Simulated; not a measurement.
# Os2IrSi2, LDA: a self-consistent calculation at fixed positions

Program: an electronic-structure code (development build), plane waves with its own PAW datasets. The cell is a known structure type with other elements put in, at an estimated volume. It was generated, and needn't be a real material.

## Input

Lengths are in Å, energies in eV and positions fractional. Keys for the starting density, mixing and convergence are left out.

```yaml
crystal:
  lattice:
    - [0.0, 3.957296, 0.0]
    - [3.957296, 0.0, 0.0]
    - [1.978648, 1.978648, -4.598001]
  atoms:
    - { symbol: Os, position: [0.75, 0.25, 0.5], spin: 2, spin_axis: [-0.65099, -0.3583, 0.66921] }
    - { symbol: Os, position: [0.25, 0.75, 0.5], spin: 2, spin_axis: [0.86277, -0.39643, 0.31381] }
    - { symbol: Ir, position: [0.0, 0.0, 0.0], spin: 1, spin_axis: [-0.55408, -0.67767, -0.48349] }
    - { symbol: Si, position: [0.375, 0.375, 0.25] }
    - { symbol: Si, position: [0.625, 0.625, 0.75] }
kpoints:
  mp_grid: { grid: [5, 5, 4], shift: [0.0, 0.0, 0.5] }
magnetization:
  noncollinear: true
  spin_orbit: false
scf:
  occupations: { method: fermi_dirac }
hamiltonian:
  pseudopotentials: { kind: paw }
  xc: lda
basis:
  ecutwfc: 420
```

## Result

- Free energy: -35115.9220 eV per cell, -7023.1844 eV per atom (its zero depends on the PAW datasets)
- Energy extrapolated to zero smearing: -35115.8387 eV per cell
- Valence electrons: 57
- k-points at the start of the run: 50
- Spin: spinor wavefunctions, with every site's spin moment under 0.01 μB

Electrons near each atom are the smooth valence density's integral over a sphere (radii in Å: Os 1.40, Ir 1.40, Si 1.40). The spheres may overlap, only waves up to 11 Å⁻¹ are summed, and the values aren't ionic charges.

| Atom | Electrons |
|---|---|
| Os 1 | 15.43 |
| Os 2 | 15.43 |
| Ir 3 | 15.63 |
| Si 4 | 4.60 |
| Si 5 | 4.60 |

Long-wave Fourier components of the smooth valence density, as its integral over the cell times exp(-iG·r), in electrons:

| h k l | d, Å | Re | Im |
|---|---|---|---|
| 0 0 1 | 4.598 | -11.5 | 0.00 |
| 0 1 0 | 3.635 | 9.24 | 0.00 |
| 0 1 1 | 3.635 | 9.24 | 0.00 |
| 1 0 0 | 3.635 | 9.24 | 0.00 |
| 1 0 1 | 3.635 | 9.24 | 0.00 |
| 1 1 1 | 2.798 | -5.89 | 0.00 |
| 1 -1 0 | 2.798 | -5.88 | 0.00 |
| 0 1 2 | 2.423 | 8.52 | 0.00 |
| 0 1 -1 | 2.423 | 8.52 | 0.00 |
| 1 0 2 | 2.423 | 8.52 | 0.00 |
| 1 0 -1 | 2.423 | 8.52 | 0.00 |
| 1 1 0 | 2.390 | 21.2 | 0.00 |
| 1 1 2 | 2.390 | 21.2 | 0.00 |
| 1 -1 1 | 2.390 | 21.2 | 0.00 |

This state isn't known to be the ground state.
